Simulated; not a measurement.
# Co2Te2S2, r2SCAN +U: a self-consistent calculation at fixed positions

Program: an electronic-structure code (development build), plane waves with its own PAW datasets. The cell is a known structure type with other elements put in, then strained and with its atoms displaced. It was generated, and needn't be a real material.

## Input

Lengths are in Å, energies in eV and positions fractional. Keys for the starting density, mixing and convergence are left out.

```yaml
crystal:
  lattice:
    - [5.166827, -0.001634, 0.025135]
    - [-0.001963, 6.19011, 0.020928]
    - [0.01861, 0.012903, 3.855238]
  atoms:
    - { symbol: Co, position: [0.287033, 0.981474, 0.000782] }
    - { symbol: Co, position: [0.71694, 0.482014, 0.525256] }
    - { symbol: Te, position: [0.033353, 0.36056, 0.033611] }
    - { symbol: Te, position: [0.944809, 0.888327, 0.433689] }
    - { symbol: S, position: [0.472686, 0.646653, 0.046185] }
    - { symbol: S, position: [0.560355, 0.104291, 0.543727] }
kpoints:
  mp_grid: { grid: [4, 3, 5], shift: [0.0, 0.0, 0.0] }
magnetization:
  spin_polarized: false
scf:
  occupations: { method: fermi_dirac }
  lower_state_search: "off"
hamiltonian:
  pseudopotentials: { kind: paw }
  xc: r2scan
  hubbard:
    projectors: all-electron-ortho-atomic
    sites: [{ species: Co, l: d, u_eff: 2.83 }]
basis:
  ecutwfc: 500
```

## Result

- Free energy: -26060.5914 eV per cell, -4343.4319 eV per atom (its zero depends on the PAW datasets)
- Energy extrapolated to zero smearing: -26060.5075 eV per cell
- Valence electrons: 78
- k-points at the start of the run: 31
- Spin: not polarised

Electrons near each atom are the smooth valence density's integral over a sphere (radii in Å: Co 1.39, Te 1.40, S 1.32). The spheres may overlap, only waves up to 11 Å⁻¹ are summed, and the values aren't ionic charges.

| Atom | Electrons |
|---|---|
| Co 1 | 16.66 |
| Co 2 | 16.45 |
| Te 3 | 14.06 |
| Te 4 | 14.09 |
| S 5 | 5.25 |
| S 6 | 5.32 |

Eigenvalues of the Hubbard occupation matrices (for one spin):

- Co 1 3d: 0.49 0.58 0.95 0.96 0.97
- Co 2 3d: 0.48 0.53 0.97 0.97 0.98

Long-wave Fourier components of the smooth valence density, as its integral over the cell times exp(-iG·r), in electrons:

| h k l | d, Å | Re | Im |
|---|---|---|---|
| 0 1 0 | 6.190 | 2.57 | -0.70 |
| 1 0 0 | 5.167 | 9.59 | 2.64 |
| 1 -1 0 | 3.968 | -0.01 | -19.0 |
| 1 1 0 | 3.965 | 0.36 | -24.0 |
| 0 0 1 | 3.855 | 0.97 | -4.78 |
| 0 1 1 | 3.282 | 11.1 | -9.20 |
| 0 1 -1 | 3.263 | 6.39 | -3.74 |
| 1 0 1 | 3.104 | -1.14 | -37.1 |
| 0 2 0 | 3.095 | 24.8 | 19.5 |
| 1 0 -1 | 3.075 | 1.98 | -25.2 |
| 1 1 1 | 2.780 | -10.4 | -16.6 |
| 1 -1 1 | 2.769 | -10.6 | 10.1 |
| 1 -1 -1 | 2.761 | -16.4 | 16.3 |
| 1 1 -1 | 2.748 | -15.7 | -15.4 |

This state isn't known to be the ground state.
